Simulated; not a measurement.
# Ca2Al2F10, r2SCAN: a self-consistent calculation at fixed positions

Program: an electronic-structure code (development build), plane waves with its own PAW datasets. The cell is a slab in vacuum. It was generated, and needn't be a real material.

## Input

Lengths are in Å, energies in eV and positions fractional. Keys for the starting density, mixing and convergence are left out.

```yaml
crystal:
  lattice:
    - [5.575162, 0.0, 0.0]
    - [2.40575, 6.87061, 0.0]
    - [0.0, 0.0, 16.287795]
  atoms:
    - { symbol: Ca, position: [0.640141, 0.875294, 0.204555] }
    - { symbol: Ca, position: [0.690481, 0.359754, 0.177096] }
    - { symbol: Al, position: [0.03378, 0.023465, 0.038704] }
    - { symbol: Al, position: [0.037143, 0.520599, 0.040619] }
    - { symbol: F, position: [0.075119, 0.766015, 0.022698] }
    - { symbol: F, position: [0.988368, 0.285675, 0.056435] }
    - { symbol: F, position: [0.516214, 0.185558, 0.260712] }
    - { symbol: F, position: [0.483127, 0.635797, 0.252083] }
    - { symbol: F, position: [0.812455, 0.046954, 0.122397] }
    - { symbol: F, position: [0.838062, 0.606268, 0.128728] }
    - { symbol: F, position: [0.02625, 0.275787, 0.269888] }
    - { symbol: F, position: [0.325728, 0.449171, 0.098907] }
    - { symbol: F, position: [0.302654, 0.952253, 0.110988] }
    - { symbol: F, position: [0.002059, 0.783096, 0.281158] }
kpoints:
  mp_grid: { grid: [4, 3, 1], shift: [0.0, 0.0, 0.0] }
magnetization:
  spin_polarized: false
scf:
  occupations: { method: fermi_dirac }
  lower_state_search: "off"
hamiltonian:
  pseudopotentials: { kind: paw }
  xc: r2scan
basis:
  ecutwfc: 500
```

## Result

- Free energy: -12832.9841 eV per cell, -916.6417 eV per atom (its zero depends on the PAW datasets)
- Energy extrapolated to zero smearing: -12832.7958 eV per cell
- Valence electrons: 96
- k-points at the start of the run: 7
- Spin: not polarised

Electrons near each atom are the smooth valence density's integral over a sphere (radii in Å: Ca 1.40, Al 1.40, F 0.96). The spheres may overlap, only waves up to 11 Å⁻¹ are summed, and the values aren't ionic charges.

| Atom | Electrons |
|---|---|
| Ca 1 | 8.48 |
| Ca 2 | 8.49 |
| Al 3 | 3.21 |
| Al 4 | 3.30 |
| F 5 | 6.79 |
| F 6 | 6.81 |
| F 7 | 6.64 |
| F 8 | 6.64 |
| F 9 | 6.80 |
| F 10 | 6.80 |
| F 11 | 6.52 |
| F 12 | 6.77 |
| F 13 | 6.75 |
| F 14 | 6.53 |

Long-wave Fourier components of the smooth valence density, as the integral over the cell of the density times exp(-iG·r), in electrons:

| h k l | d, Å | Re | Im |
|---|---|---|---|
| 0 0 1 | 16.288 | 43.3 | -69.1 |
| 0 0 2 | 8.144 | -21.0 | -41.5 |
| 0 1 0 | 6.871 | -0.55 | 0.46 |
| 0 1 1 | 6.330 | -1.90 | 0.53 |
| 0 1 -1 | 6.330 | 0.10 | 0.45 |
| 0 0 3 | 5.429 | -9.26 | -0.40 |
| 1 0 0 | 5.262 | 8.05 | 8.24 |
| 0 1 2 | 5.251 | -3.04 | 2.03 |
| 0 1 -2 | 5.251 | 1.17 | 0.50 |
| 1 1 0 | 5.062 | 3.33 | 2.19 |
| 1 0 1 | 5.007 | 21.2 | 3.01 |
| 1 0 -1 | 5.007 | -0.96 | -2.03 |
| 1 1 1 | 4.834 | 3.64 | -0.48 |
| 1 1 -1 | 4.834 | 2.53 | 0.57 |

This state isn't known to be the ground state.
